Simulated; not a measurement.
# CePtGa3, r2SCAN: a self-consistent calculation at fixed positions

Program: an electronic-structure code (development build), plane waves with its own PAW datasets. The cell is a known structure type with other elements put in, then strained and with its atoms displaced. It was generated, and needn't be a real material.

## Input

Lengths are in Å, energies in eV and positions fractional. Keys for the starting density, mixing and convergence are left out.

```yaml
crystal:
  lattice:
    - [-0.002885, 4.333599, -0.001485]
    - [4.329644, -0.002885, -0.003172]
    - [2.167276, 2.167181, -5.328043]
  atoms:
    - { symbol: Ce, position: [0.109134, 0.228007, 0.717648] }
    - { symbol: Pt, position: [0.518877, 0.564696, 0.952543] }
    - { symbol: Ga, position: [0.908896, 0.422232, 0.173185] }
    - { symbol: Ga, position: [0.433296, 0.850005, 0.245727] }
    - { symbol: Ga, position: [0.778555, 0.72491, 0.529455] }
kpoints:
  mp_grid: { grid: [5, 5, 4], shift: [0.0, 0.5, 0.0] }
magnetization:
  spin_polarized: false
scf:
  occupations: { method: fermi_dirac, width: 0.0744 }
  lower_state_search: standard
hamiltonian:
  pseudopotentials: { kind: paw }
  xc: r2scan
basis:
  ecutwfc: 500
```

## Result

- Free energy: -30500.3221 eV per cell, -6100.0644 eV per atom (its zero depends on the PAW datasets)
- Energy extrapolated to zero smearing: -30500.2784 eV per cell
- Valence electrons: 69
- k-points at the start of the run: 51
- Spin: not polarised

Electrons near each atom are the smooth valence density's integral over a sphere (radii in Å: Ce 1.40, Pt 1.40, Ga 1.40). The spheres may overlap, only waves up to 11 Å⁻¹ are summed, and the values aren't ionic charges.

| Atom | Electrons |
|---|---|
| Ce 1 | 9.32 |
| Pt 2 | 17.28 |
| Ga 3 | 12.20 |
| Ga 4 | 12.17 |
| Ga 5 | 12.45 |

Long-wave Fourier components of the smooth valence density, as its integral over the cell times exp(-iG·r), in electrons:

| h k l | d, Å | Re | Im |
|---|---|---|---|
| 0 0 1 | 5.326 | 7.24 | -6.46 |
| 1 0 1 | 4.015 | -9.41 | -1.96 |
| 1 0 0 | 4.013 | -7.12 | 9.02 |
| 0 1 1 | 4.013 | -7.39 | -6.82 |
| 0 1 0 | 4.009 | -16.3 | 12.6 |
| 1 -1 0 | 3.065 | 5.46 | 7.13 |
| 1 1 1 | 3.061 | 5.87 | -4.06 |
| 0 1 2 | 2.747 | -13.7 | 11.2 |
| 1 0 2 | 2.747 | -0.58 | -0.88 |
| 1 0 -1 | 2.745 | -9.49 | -6.38 |
| 0 1 -1 | 2.743 | -15.2 | -4.84 |
| 0 0 2 | 2.663 | -0.68 | -6.42 |
| 1 -1 -1 | 2.657 | -4.67 | -16.8 |
| 1 -1 1 | 2.656 | -2.71 | 26.1 |

This state isn't known to be the ground state.
